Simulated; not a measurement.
# FeGa8Sm2, PBE: a self-consistent calculation at fixed positions

Program: an electronic-structure code (development build), plane waves with its own PAW datasets. The cell is a known structure type with other elements put in, at an estimated volume. It was generated, and needn't be a real material.

## Input

Lengths are in Å, energies in eV and positions fractional. Keys for the starting density, mixing and convergence are left out.

```yaml
crystal:
  lattice:
    - [4.282375, 0.0, 0.0]
    - [0.0, 4.282375, 0.0]
    - [0.0, 0.0, 11.214291]
  atoms:
    - { symbol: Fe, position: [0.0, 0.0, 0.0] }
    - { symbol: Ga, position: [0.0, 0.5, 0.1085] }
    - { symbol: Ga, position: [0.5, 0.0, 0.1085] }
    - { symbol: Ga, position: [0.0, 0.5, 0.8915] }
    - { symbol: Ga, position: [0.5, 0.0, 0.8915] }
    - { symbol: Ga, position: [0.5, 0.5, 0.283] }
    - { symbol: Ga, position: [0.5, 0.5, 0.717] }
    - { symbol: Sm, position: [0.0, 0.0, 0.315] }
    - { symbol: Sm, position: [0.0, 0.0, 0.685] }
    - { symbol: Ga, position: [0.0, 0.5, 0.5] }
    - { symbol: Ga, position: [0.5, 0.0, 0.5] }
kpoints:
  mp_grid: { grid: [4, 4, 2], shift: [0.5, 0.5, 0.5] }
magnetization:
  spin_polarized: false
scf:
  occupations: { method: gaussian, width: 0.0832 }
  lower_state_search: "off"
hamiltonian:
  pseudopotentials: { kind: paw }
  xc: pbe
basis:
  ecutwfc: 420
```

## Result

- Free energy: -51228.8353 eV per cell, -4657.1668 eV per atom (its zero depends on the PAW datasets)
- Energy extrapolated to zero smearing: -51228.7582 eV per cell
- Valence electrons: 152
- k-points at the start of the run: 3
- Spin: not polarised

Electrons near each atom are the smooth valence density's integral over a sphere (radii in Å: Fe 1.40, Ga 1.40, Sm 1.40). The spheres may overlap, only waves up to 11 Å⁻¹ are summed, and the values aren't ionic charges.

| Atom | Electrons |
|---|---|
| Fe 1 | 16.09 |
| Ga 2 | 12.18 |
| Ga 3 | 12.18 |
| Ga 4 | 12.18 |
| Ga 5 | 12.18 |
| Ga 6 | 11.99 |
| Ga 7 | 11.99 |
| Sm 8 | 13.81 |
| Sm 9 | 13.81 |
| Ga 10 | 11.97 |
| Ga 11 | 11.97 |

Long-wave Fourier components of the smooth valence density, as its integral over the cell times exp(-iG·r), in electrons:

| h k l | d, Å | Re | Im |
|---|---|---|---|
| 0 0 1 | 11.214 | 12.3 | 0.00 |
| 0 0 2 | 5.607 | 7.99 | 0.00 |
| 0 1 0 | 4.282 | 15.2 | 0.00 |
| 1 0 0 | 4.282 | 15.2 | 0.00 |
| 0 1 1 | 4.001 | 8.79 | 0.00 |
| 0 1 -1 | 4.001 | 8.79 | 0.00 |
| 1 0 1 | 4.001 | 8.79 | 0.00 |
| 1 0 -1 | 4.001 | 8.79 | 0.00 |
| 0 0 3 | 3.738 | 5.70 | 0.00 |
| 0 1 2 | 3.403 | 16.9 | 0.00 |
| 0 1 -2 | 3.403 | 16.9 | 0.00 |
| 1 0 2 | 3.403 | 16.9 | 0.00 |
| 1 0 -2 | 3.403 | 16.9 | 0.00 |
| 1 1 0 | 3.028 | -7.65 | 0.00 |

This state isn't known to be the ground state.
